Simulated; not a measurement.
# Br2Ce2O2, a composed functional: a self-consistent calculation at fixed positions

Program: an electronic-structure code (development build), plane waves with its own PAW datasets. The cell is a known structure type with other elements put in, at an estimated volume. It was generated, and needn't be a real material.

## Input

Lengths are in Å, energies in eV and positions fractional. Keys for the starting density, mixing and convergence are left out.

```yaml
crystal:
  lattice:
    - [4.15193655, 0.0, 0.0]
    - [0.0, 4.15193655, 0.0]
    - [0.0, 0.0, 6.96337866]
  atoms:
    - { symbol: Br, position: [0.25, 0.25, 0.6299] }
    - { symbol: Br, position: [0.75, 0.75, 0.3701] }
    - { symbol: Ce, position: [0.25, 0.25, 0.17482] }
    - { symbol: Ce, position: [0.75, 0.75, 0.82518] }
    - { symbol: O, position: [0.25, 0.75, 0.0] }
    - { symbol: O, position: [0.75, 0.25, 0.0] }
kpoints:
  mp_grid: { grid: [4, 4, 3], shift: [0.0, 0.0, 0.0] }
magnetization:
  spin_polarized: false
scf:
  occupations: { method: cold, width: 0.0466 }
  lower_state_search: standard
hamiltonian:
  pseudopotentials: { kind: paw }
  xc: { exchange: r2scan, correlation: pbe }
basis:
  ecutwfc: 500
```

## Result

- Free energy: -19912.8708 eV per cell, -3318.8118 eV per atom (its zero depends on the PAW datasets)
- Energy extrapolated to zero smearing: -19912.8689 eV per cell
- Valence electrons: 50
- k-points at the start of the run: 12
- Spin: not polarised

Electrons near each atom are the smooth valence density's integral over a sphere (radii in Å: Br 1.40, Ce 1.40, O 0.95). The spheres may overlap, only waves up to 11 Å⁻¹ are summed, and the values aren't ionic charges.

| Atom | Electrons |
|---|---|
| Br 1 | 6.21 |
| Br 2 | 6.21 |
| Ce 3 | 9.27 |
| Ce 4 | 9.27 |
| O 5 | 5.73 |
| O 6 | 5.73 |

Long-wave Fourier components of the smooth valence density, as its integral over the cell times exp(-iG·r), in electrons:

| h k l | d, Å | Re | Im |
|---|---|---|---|
| 0 0 1 | 6.963 | 12.2 | 0.00 |
| 0 1 1 | 3.566 | -4.91 | 0.00 |
| 0 1 -1 | 3.566 | 4.91 | 0.00 |
| 1 0 1 | 3.566 | -4.91 | 0.00 |
| 1 0 -1 | 3.566 | 4.91 | 0.00 |
| 0 0 2 | 3.482 | 2.79 | 0.00 |
| 1 1 0 | 2.936 | -5.28 | 0.00 |
| 1 -1 0 | 2.936 | 5.28 | 0.00 |
| 1 1 1 | 2.705 | 8.29 | 0.00 |
| 1 1 -1 | 2.705 | 8.29 | 0.00 |
| 1 -1 1 | 2.705 | -8.29 | 0.00 |
| 1 -1 -1 | 2.705 | -8.29 | 0.00 |
| 0 1 2 | 2.668 | -10.5 | 0.00 |
| 0 1 -2 | 2.668 | 10.5 | 0.00 |

This state isn't known to be the ground state.
